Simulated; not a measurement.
# OsO2K2Cl4, a composed functional: a self-consistent calculation at fixed positions

Program: an electronic-structure code (development build), plane waves with its own PAW datasets. The cell is strained, with displaced atoms. It was generated, and needn't be a real material.

## Input

Lengths are in Å, energies in eV and positions fractional. Keys for the starting density, mixing and convergence are left out.

```yaml
crystal:
  lattice:
    - [-3.45449, 3.573199, 4.249408]
    - [3.519629, -3.635401, 4.351135]
    - [3.201014, 3.381924, -4.299099]
  atoms:
    - { symbol: Os, position: [0.999754, 0.999852, 0.992681] }
    - { symbol: O, position: [0.21319, 0.211824, 0.998808] }
    - { symbol: O, position: [0.783516, 0.786285, 0.995059] }
    - { symbol: K, position: [0.746525, 0.251337, 0.499209] }
    - { symbol: K, position: [0.255646, 0.756499, 0.508838] }
    - { symbol: Cl, position: [0.231865, 0.228479, 0.462195] }
    - { symbol: Cl, position: [0.231476, 0.772259, 0.004403] }
    - { symbol: Cl, position: [0.772433, 0.76891, 0.540628] }
    - { symbol: Cl, position: [0.768176, 0.223741, 0.991017] }
kpoints:
  mp_grid: { grid: [2, 2, 2], shift: [0, 0, 0] }
magnetization:
  spin_polarized: false
scf:
  occupations: { method: fermi_dirac, width: 0.1009 }
hamiltonian:
  pseudopotentials: { kind: paw }
  xc: { preset: r2scan0, exx: 0.269 }
basis:
  ecutwfc: 500
```

## Result

The hybrid ran on the mesh above. Its free energy and density were then corrected to a 4×4×4 mesh, by adding the change that an r2SCAN run showed between the two meshes.

- Free energy: -19953.3838 eV per cell, -2217.0426 eV per atom (its zero depends on the PAW datasets)
- Valence electrons: 74
- k-points at the start of the run: 8
- Spin: not polarised

Electrons near each atom are the smooth valence density's integral over a sphere (radii in Å: Os 1.40, O 0.95, K 1.40, Cl 1.28). The spheres may overlap, only waves up to 11 Å⁻¹ are summed, and the values aren't ionic charges.

| Atom | Electrons |
|---|---|
| Os 1 | 15.87 |
| O 2 | 5.64 |
| O 3 | 5.59 |
| K 4 | 7.81 |
| K 5 | 7.81 |
| Cl 6 | 6.44 |
| Cl 7 | 6.34 |
| Cl 8 | 6.53 |
| Cl 9 | 6.36 |

Long-wave Fourier components of the smooth valence density, as its integral over the cell times exp(-iG·r), in electrons:

| h k l | d, Å | Re | Im |
|---|---|---|---|
| 0 1 -1 | 5.437 | 18.4 | -0.54 |
| 1 0 0 | 5.365 | 17.6 | 0.03 |
| 0 1 0 | 5.326 | 18.7 | 0.07 |
| 1 0 -1 | 5.251 | 18.3 | -0.57 |
| 1 -1 0 | 5.011 | 9.94 | -0.31 |
| 0 0 1 | 4.654 | 9.62 | 1.35 |
| 1 1 -1 | 4.300 | 9.49 | -0.37 |
| 1 -1 1 | 3.470 | 14.6 | 0.84 |
| 1 -1 -1 | 3.353 | 14.7 | 0.20 |
| 0 2 -1 | 3.297 | 12.4 | -0.51 |
| 2 0 -1 | 3.230 | 12.1 | -0.34 |
| 1 1 0 | 3.160 | 11.7 | -0.29 |
| 1 1 -2 | 3.156 | 11.7 | -0.66 |
| 1 -2 1 | 3.001 | 8.99 | 0.42 |

This state isn't known to be the ground state.
